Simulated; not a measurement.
# Fe2F6Na2, PBE +U: a self-consistent calculation at fixed positions

Program: an electronic-structure code (development build), plane waves with its own PAW datasets. The cell is a known structure type with other elements put in, at an estimated volume. It was generated, and needn't be a real material.

## Input

Lengths are in Å, energies in eV and positions fractional. Keys for the starting density, mixing and convergence are left out.

```yaml
crystal:
  lattice:
    - [0.0, 4.28683311, 4.28683311]
    - [4.28683311, 0.0, 4.28683311]
    - [4.28683311, 4.28683311, 0.0]
  symmetry: { detect: false, time_reversal: true }
  atoms:
    - { symbol: Fe, position: [0.0, 0.0, 0.0], spin: 4.0 }
    - { symbol: Fe, position: [0.5, 0.5, 0.5], spin: -4.0 }
    - { symbol: F, position: [0.75, 0.25, 0.25] }
    - { symbol: F, position: [0.25, 0.75, 0.75] }
    - { symbol: F, position: [0.25, 0.75, 0.25] }
    - { symbol: F, position: [0.75, 0.25, 0.75] }
    - { symbol: F, position: [0.25, 0.25, 0.75] }
    - { symbol: F, position: [0.75, 0.75, 0.25] }
    - { symbol: Na, position: [0.25, 0.25, 0.25] }
    - { symbol: Na, position: [0.75, 0.75, 0.75] }
kpoints:
  mp_grid: { grid: [4, 4, 4], shift: [0.0, 0.0, 0.0] }
magnetization:
  spin_polarized: true
scf:
  occupations: { method: fermi_dirac }
hamiltonian:
  pseudopotentials: { kind: paw }
  xc: pbe
  hubbard:
    projectors: all-electron-ortho-atomic
    sites: [{ species: Fe, l: d, u_eff: 2.41 }]
basis:
  ecutwfc: 420
```

## Result

- Free energy: -16787.8901 eV per cell, -1678.7890 eV per atom (its zero depends on the PAW datasets)
- Energy extrapolated to zero smearing: -16787.8900 eV per cell
- Valence electrons: 92
- k-points at the start of the run: 36
- Spin: collinear
- Total spin moment of the cell: about 0.0 μB

Electrons near each atom are the smooth valence density's integral over a sphere (radii in Å: Fe 1.40, F 0.96, Na 1.40). The spheres may overlap, only waves up to 11 Å⁻¹ are summed, and the values aren't ionic charges. The spin moments are the program's own, from other spheres that don't overlap.

| Atom | Electrons | Spin moment, μB |
|---|---|---|
| Fe 1 | 15.06 | 3.48 |
| Fe 2 | 15.06 | -3.48 |
| F 3 | 6.69 | 0.01 |
| F 4 | 6.69 | 0.01 |
| F 5 | 6.69 | 0.00 |
| F 6 | 6.69 | 0.00 |
| F 7 | 6.69 | -0.01 |
| F 8 | 6.69 | -0.01 |
| Na 9 | 8.07 | 0.00 |
| Na 10 | 8.07 | 0.00 |

Long-wave Fourier components of the smooth valence density, as the integral over the cell of the density times exp(-iG·r), in electrons:

| h k l | d, Å | Re | Im |
|---|---|---|---|
| 0 0 1 | 4.950 | 0.03 | 0.00 |
| 1 0 0 | 4.950 | -0.03 | 0.00 |
| 0 1 1 | 4.287 | 24.0 | 0.00 |
| 1 0 1 | 4.287 | 24.0 | 0.00 |
| 1 1 0 | 4.287 | 24.0 | 0.00 |
| 0 1 -1 | 3.031 | 24.7 | 0.00 |
| 1 0 -1 | 3.031 | 24.8 | 0.00 |
| 1 1 2 | 3.031 | 24.9 | 0.00 |
| 1 2 1 | 3.031 | 24.8 | 0.00 |
| 1 -1 0 | 3.031 | 24.7 | 0.00 |
| 2 1 1 | 3.031 | 24.9 | 0.00 |
| 1 1 -1 | 2.585 | -0.03 | 0.00 |
| 1 2 0 | 2.585 | -0.04 | 0.00 |
| 2 1 0 | 2.585 | -0.15 | 0.00 |

This state isn't known to be the ground state.
